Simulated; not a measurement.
# Be3Te3, PBE: a self-consistent calculation at fixed positions

Program: an electronic-structure code (development build), plane waves with its own PAW datasets. The cell is a slab in vacuum. It was generated, and needn't be a real material.

## Input

Lengths are in Å, energies in eV and positions fractional. Keys for the starting density, mixing and convergence are left out.

```yaml
crystal:
  lattice:
    - [3.856458, 0.0, 0.0]
    - [1.873907, -3.251361, 0.0]
    - [0.0, 0.0, 18.934835]
  atoms:
    - { symbol: Be, position: [0.307022, 0.312564, 0.140487] }
    - { symbol: Be, position: [0.692601, 0.57231, 0.310634] }
    - { symbol: Be, position: [0.102765, 0.897288, 0.472413] }
    - { symbol: Te, position: [0.274872, 0.29199, 0.020801] }
    - { symbol: Te, position: [0.651433, 0.599189, 0.190096] }
    - { symbol: Te, position: [0.033638, 0.903415, 0.349617] }
kpoints:
  mp_grid: { grid: [5, 6, 1], shift: [0.5, 0.0, 0.0] }
magnetization:
  spin_polarized: false
scf:
  occupations: { method: fermi_dirac }
  lower_state_search: "off"
hamiltonian:
  pseudopotentials: { kind: paw }
  xc: pbe
basis:
  ecutwfc: 420
```

## Result

- Free energy: -21215.7352 eV per cell, -3535.9559 eV per atom (its zero depends on the PAW datasets)
- Energy extrapolated to zero smearing: -21215.6949 eV per cell
- Valence electrons: 54
- k-points at the start of the run: 16
- Spin: not polarised

Electrons near each atom are the smooth valence density's integral over a sphere (radii in Å: Be 1.31, Te 1.40). The spheres may overlap, only waves up to 11 Å⁻¹ are summed, and the values aren't ionic charges.

| Atom | Electrons |
|---|---|
| Be 1 | 2.21 |
| Be 2 | 2.36 |
| Be 3 | 1.25 |
| Te 4 | 13.96 |
| Te 5 | 14.36 |
| Te 6 | 14.40 |

Long-wave Fourier components of the smooth valence density, as its integral over the cell times exp(-iG·r), in electrons:

| h k l | d, Å | Re | Im |
|---|---|---|---|
| 0 0 1 | 18.935 | 10.8 | -33.0 |
| 0 0 2 | 9.467 | -1.17 | 0.13 |
| 0 0 3 | 6.312 | 12.3 | -4.31 |
| 0 0 4 | 4.734 | 1.29 | -1.28 |
| 0 0 5 | 3.787 | 17.7 | 8.46 |
| 1 0 0 | 3.341 | 2.38 | -4.17 |
| 1 1 0 | 3.293 | 0.03 | -2.40 |
| 1 0 1 | 3.290 | -5.30 | -7.98 |
| 1 0 -1 | 3.290 | -14.7 | -3.97 |
| 0 1 0 | 3.251 | -3.05 | 1.92 |
| 1 1 1 | 3.244 | -21.3 | -7.25 |
| 1 1 -1 | 3.244 | -9.29 | 4.60 |
| 0 1 1 | 3.204 | -2.01 | -9.52 |
| 0 1 -1 | 3.204 | -19.2 | -13.4 |

This state isn't known to be the ground state.
